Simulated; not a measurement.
# Ho2Ru4, PBE: a self-consistent calculation at fixed positions

Program: an electronic-structure code (development build), plane waves with its own PAW datasets. The cell is a known structure type with other elements put in, then strained and with its atoms displaced. It was generated, and needn't be a real material.

## Input

Lengths are in Å, energies in eV and positions fractional. Keys for the starting density, mixing and convergence are left out.

```yaml
crystal:
  lattice:
    - [0.009179, 3.77424, 3.88504]
    - [3.674607, 0.064938, 3.829281]
    - [3.728377, 3.772251, 0.011168]
  atoms:
    - { symbol: Ho, position: [0.020064, 0.945987, 0.042547] }
    - { symbol: Ho, position: [0.25914, 0.236648, 0.248191] }
    - { symbol: Ru, position: [0.638035, 0.631821, 0.584259] }
    - { symbol: Ru, position: [0.145956, 0.647725, 0.567638] }
    - { symbol: Ru, position: [0.642018, 0.629892, 0.160915] }
    - { symbol: Ru, position: [0.617711, 0.123453, 0.590417] }
kpoints:
  mp_grid: { grid: [4, 4, 4], shift: [0.0, 0.0, 0.5] }
magnetization:
  spin_polarized: false
scf:
  occupations: { method: fermi_dirac }
  lower_state_search: "off"
hamiltonian:
  pseudopotentials: { kind: paw }
  xc: pbe
basis:
  ecutwfc: 420
```

## Result

- Free energy: -46148.4684 eV per cell, -7691.4114 eV per atom (its zero depends on the PAW datasets)
- Energy extrapolated to zero smearing: -46147.8029 eV per cell
- Valence electrons: 106
- k-points at the start of the run: 32
- Spin: not polarised

Electrons near each atom are the smooth valence density's integral over a sphere (radii in Å: Ho 1.40, Ru 1.40). The spheres may overlap, only waves up to 11 Å⁻¹ are summed, and the values aren't ionic charges.

| Atom | Electrons |
|---|---|
| Ho 1 | 19.17 |
| Ho 2 | 19.14 |
| Ru 3 | 15.45 |
| Ru 4 | 15.34 |
| Ru 5 | 15.51 |
| Ru 6 | 15.27 |

Long-wave Fourier components of the smooth valence density, as its integral over the cell times exp(-iG·r), in electrons:

| h k l | d, Å | Re | Im |
|---|---|---|---|
| 1 1 1 | 4.376 | -1.91 | 0.11 |
| 0 0 1 | 4.360 | -9.78 | -13.5 |
| 1 0 0 | 4.360 | -1.92 | -1.04 |
| 0 1 0 | 4.276 | 1.62 | 8.36 |
| 1 1 0 | 3.851 | -0.89 | 2.70 |
| 1 0 1 | 3.740 | 4.93 | -5.59 |
| 0 1 1 | 3.696 | 5.23 | -0.51 |
| 2 1 1 | 2.707 | 23.5 | -3.77 |
| 1 0 -1 | 2.683 | 25.2 | -0.40 |
| 0 1 -1 | 2.659 | 21.4 | 1.40 |
| 1 1 2 | 2.652 | 24.2 | 5.89 |
| 1 2 1 | 2.651 | 23.7 | -1.91 |
| 1 -1 0 | 2.607 | 22.8 | -8.52 |
| 2 1 0 | 2.322 | 25.7 | 16.7 |

This state isn't known to be the ground state.
